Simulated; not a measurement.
# Nd4Se8Cu4, r2SCAN: a self-consistent calculation at fixed positions

Program: an electronic-structure code (development build), plane waves with its own PAW datasets. The cell is a known structure type with other elements put in, then strained and with its atoms displaced. It was generated, and needn't be a real material.

## Input

Lengths are in Å, energies in eV and positions fractional. Keys for the starting density, mixing and convergence are left out.

```yaml
crystal:
  lattice:
    - [6.717073, -0.044371, -0.059142]
    - [-0.048833, 7.465026, -0.003451]
    - [-1.105561, 0.003651, 6.853166]
  atoms:
    - { symbol: Nd, position: [0.801631, 0.047331, 0.203039] }
    - { symbol: Nd, position: [0.203988, 0.564311, 0.294952] }
    - { symbol: Nd, position: [0.192362, 0.943855, 0.814825] }
    - { symbol: Nd, position: [0.807129, 0.46113, 0.693773] }
    - { symbol: Se, position: [0.404652, 0.611959, 0.715703] }
    - { symbol: Se, position: [0.582788, 0.128079, 0.762134] }
    - { symbol: Se, position: [0.567725, 0.375347, 0.282925] }
    - { symbol: Se, position: [0.420583, 0.871663, 0.224127] }
    - { symbol: Cu, position: [0.399895, 0.157723, 0.439711] }
    - { symbol: Cu, position: [0.593285, 0.661511, 0.060335] }
    - { symbol: Cu, position: [0.594129, 0.851632, 0.563865] }
    - { symbol: Cu, position: [0.415056, 0.347776, 0.948225] }
    - { symbol: Se, position: [0.066499, 0.248147, 0.51697] }
    - { symbol: Se, position: [0.925726, 0.749188, 0.994099] }
    - { symbol: Se, position: [0.920368, 0.785695, 0.488558] }
    - { symbol: Se, position: [0.077857, 0.274691, 0.986066] }
kpoints:
  mp_grid: { grid: [3, 3, 3], shift: [0.5, 0.0, 0.5] }
magnetization:
  spin_polarized: false
scf:
  occupations: { method: fermi_dirac }
  lower_state_search: standard
hamiltonian:
  pseudopotentials: { kind: paw }
  xc: r2scan
basis:
  ecutwfc: 500
```

## Result

- Free energy: -99741.6764 eV per cell, -6233.8548 eV per atom (its zero depends on the PAW datasets)
- Energy extrapolated to zero smearing: -99740.9507 eV per cell
- Valence electrons: 260
- k-points at the start of the run: 14
- Spin: not polarised

Electrons near each atom are the smooth valence density's integral over a sphere (radii in Å: Nd 1.40, Se 1.40, Cu 1.40). The spheres may overlap, only waves up to 11 Å⁻¹ are summed, and the values aren't ionic charges.

| Atom | Electrons |
|---|---|
| Nd 1 | 11.51 |
| Nd 2 | 11.51 |
| Nd 3 | 11.52 |
| Nd 4 | 11.51 |
| Se 5 | 15.22 |
| Se 6 | 15.22 |
| Se 7 | 15.29 |
| Se 8 | 15.31 |
| Cu 9 | 18.65 |
| Cu 10 | 18.59 |
| Cu 11 | 18.62 |
| Cu 12 | 18.65 |
| Se 13 | 15.20 |
| Se 14 | 15.27 |
| Se 15 | 15.26 |
| Se 16 | 15.24 |

Long-wave Fourier components of the smooth valence density, as its integral over the cell times exp(-iG·r), in electrons:

| h k l | d, Å | Re | Im |
|---|---|---|---|
| 0 1 0 | 7.465 | 0.60 | 1.34 |
| 0 0 1 | 6.843 | -1.42 | 1.24 |
| 1 0 0 | 6.622 | -42.9 | -1.02 |
| 1 0 -1 | 5.216 | 1.34 | -5.98 |
| 0 1 -1 | 5.047 | -25.8 | 3.72 |
| 0 1 1 | 5.041 | -18.1 | 1.55 |
| 1 -1 0 | 4.986 | 27.0 | 3.20 |
| 1 1 0 | 4.921 | -22.8 | 6.17 |
| 1 0 1 | 4.403 | 0.68 | 2.23 |
| 1 -1 -1 | 4.295 | 19.0 | 0.08 |
| 1 1 -1 | 4.257 | 15.0 | 0.46 |
| 1 -1 1 | 3.808 | 24.6 | -3.00 |
| 1 1 1 | 3.777 | 26.7 | -2.58 |
| 0 2 0 | 3.732 | -44.0 | 8.96 |

This state isn't known to be the ground state.
